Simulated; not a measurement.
# S4OCd2, r2SCAN: a self-consistent calculation at fixed positions

Program: an electronic-structure code (development build), plane waves with its own PAW datasets. The cell is a known structure type with other elements put in, at an estimated volume. It was generated, and needn't be a real material.

## Input

Lengths are in Å, energies in eV and positions fractional. Keys for the starting density, mixing and convergence are left out.

```yaml
crystal:
  lattice:
    - [0.0, 3.319749, 0.0]
    - [6.102963, 0.0, 0.0]
    - [-2.747585, 1.659875, -5.978298]
  atoms:
    - { symbol: S, position: [0.3675, 0.9726, 0.265] }
    - { symbol: S, position: [0.6325, 0.0274, 0.735] }
    - { symbol: O, position: [0.0, 0.0, 0.0] }
    - { symbol: S, position: [0.8938, 0.4493, 0.2124] }
    - { symbol: S, position: [0.1062, 0.5507, 0.7876] }
    - { symbol: Cd, position: [0.2561, 0.6904, 0.4878] }
    - { symbol: Cd, position: [0.7439, 0.3096, 0.5122] }
kpoints:
  mp_grid: { grid: [6, 3, 3], shift: [0.5, 0.0, 0.5] }
magnetization:
  spin_polarized: false
scf:
  occupations: { method: fermi_dirac, width: 0.1033 }
  lower_state_search: "off"
hamiltonian:
  pseudopotentials: { kind: paw }
  xc: r2scan
basis:
  ecutwfc: 500
```

## Result

- Free energy: -20721.4718 eV per cell, -2960.2103 eV per atom (its zero depends on the PAW datasets)
- Energy extrapolated to zero smearing: -20721.3869 eV per cell
- Valence electrons: 70
- k-points at the start of the run: 27
- Spin: not polarised

Electrons near each atom are the smooth valence density's integral over a sphere (radii in Å: S 1.32, O 0.95, Cd 1.40). The spheres may overlap, only waves up to 11 Å⁻¹ are summed, and the values aren't ionic charges.

| Atom | Electrons |
|---|---|
| S 1 | 5.05 |
| S 2 | 5.05 |
| O 3 | 5.25 |
| S 4 | 5.28 |
| S 5 | 5.28 |
| Cd 6 | 19.04 |
| Cd 7 | 19.04 |

Long-wave Fourier components of the smooth valence density, as its integral over the cell times exp(-iG·r), in electrons:

| h k l | d, Å | Re | Im |
|---|---|---|---|
| 0 0 1 | 5.978 | -28.5 | 0.00 |
| 0 1 0 | 5.545 | -7.09 | 0.00 |
| 0 1 -1 | 5.322 | 13.9 | 0.00 |
| 0 1 1 | 3.416 | 14.5 | 0.00 |
| 0 1 -2 | 3.261 | -1.31 | 0.00 |
| 1 0 0 | 3.199 | 4.09 | 0.00 |
| 1 0 1 | 3.199 | 4.09 | 0.00 |
| 0 2 -1 | 3.047 | 21.3 | 0.00 |
| 0 0 2 | 2.989 | 21.2 | 0.00 |
| 1 -1 1 | 2.915 | 23.8 | 0.00 |
| 1 1 0 | 2.915 | 23.8 | 0.00 |
| 0 2 0 | 2.773 | -6.82 | 0.00 |
| 0 2 -2 | 2.661 | -23.8 | 0.00 |
| 1 1 1 | 2.646 | -25.4 | 0.00 |

This state isn't known to be the ground state.
